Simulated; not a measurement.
# TmTl, r2SCAN: a self-consistent calculation at fixed positions

Program: an electronic-structure code (development build), plane waves with its own PAW datasets. The cell is a known structure type with other elements put in, then strained and with its atoms displaced. It was generated, and needn't be a real material.

## Input

Lengths are in Å, energies in eV and positions fractional. Keys for the starting density, mixing and convergence are left out.

```yaml
crystal:
  lattice:
    - [3.726472, -0.043075, -0.069983]
    - [-0.043075, 3.724721, -0.033762]
    - [-0.069983, -0.033762, 3.876757]
  atoms:
    - { symbol: Tm, position: [0.484887, 0.50463, 0.49203], spin: 2.0 }
    - { symbol: Tl, position: [0.967806, 0.066143, 0.024453] }
kpoints:
  mp_grid: { grid: [5, 5, 5], shift: [0.0, 0.5, 0.0] }
magnetization:
  spin_polarized: true
scf:
  occupations: { method: fermi_dirac }
hamiltonian:
  pseudopotentials: { kind: paw }
  xc: r2scan
basis:
  ecutwfc: 500
```

## Result

- Free energy: -24382.3748 eV per cell, -12191.1874 eV per atom (its zero depends on the PAW datasets)
- Energy extrapolated to zero smearing: -24382.3278 eV per cell
- Valence electrons: 36
- k-points at the start of the run: 63
- Spin: collinear
- Total spin moment of the cell: about 1.5 μB

Electrons near each atom are the smooth valence density's integral over a sphere (radii in Å: Tm 1.40, Tl 1.40). The spheres may overlap, only waves up to 11 Å⁻¹ are summed, and the values aren't ionic charges. The spin moments are the program's own, from other spheres that don't overlap.

| Atom | Electrons | Spin moment, μB |
|---|---|---|
| Tm 1 | 20.80 | 1.47 |
| Tl 2 | 11.44 | 0.00 |

Long-wave Fourier components of the smooth valence density, as its integral over the cell times exp(-iG·r), in electrons:

| h k l | d, Å | Re | Im |
|---|---|---|---|
| 0 0 1 | 3.874 | -9.12 | -2.24 |
| 1 0 0 | 3.724 | -9.06 | 0.06 |
| 0 1 0 | 3.724 | -9.70 | -2.95 |
| 1 0 -1 | 2.736 | 20.6 | 2.83 |
| 0 1 -1 | 2.710 | 20.6 | -2.75 |
| 1 -1 0 | 2.665 | 19.4 | 5.28 |
| 0 1 1 | 2.660 | 19.6 | -2.91 |
| 1 0 1 | 2.636 | 20.2 | 2.37 |
| 1 1 0 | 2.603 | 20.0 | -0.29 |
| 1 -1 -1 | 2.209 | -9.60 | 2.17 |
| 1 1 -1 | 2.200 | -8.33 | -0.47 |
| 1 -1 1 | 2.182 | -8.59 | -0.24 |
| 1 1 1 | 2.123 | -8.41 | -2.93 |
| 0 0 2 | 1.937 | 14.6 | 0.05 |

This state isn't known to be the ground state. An open f shell has many self-consistent states, and a run often ends in a higher one.
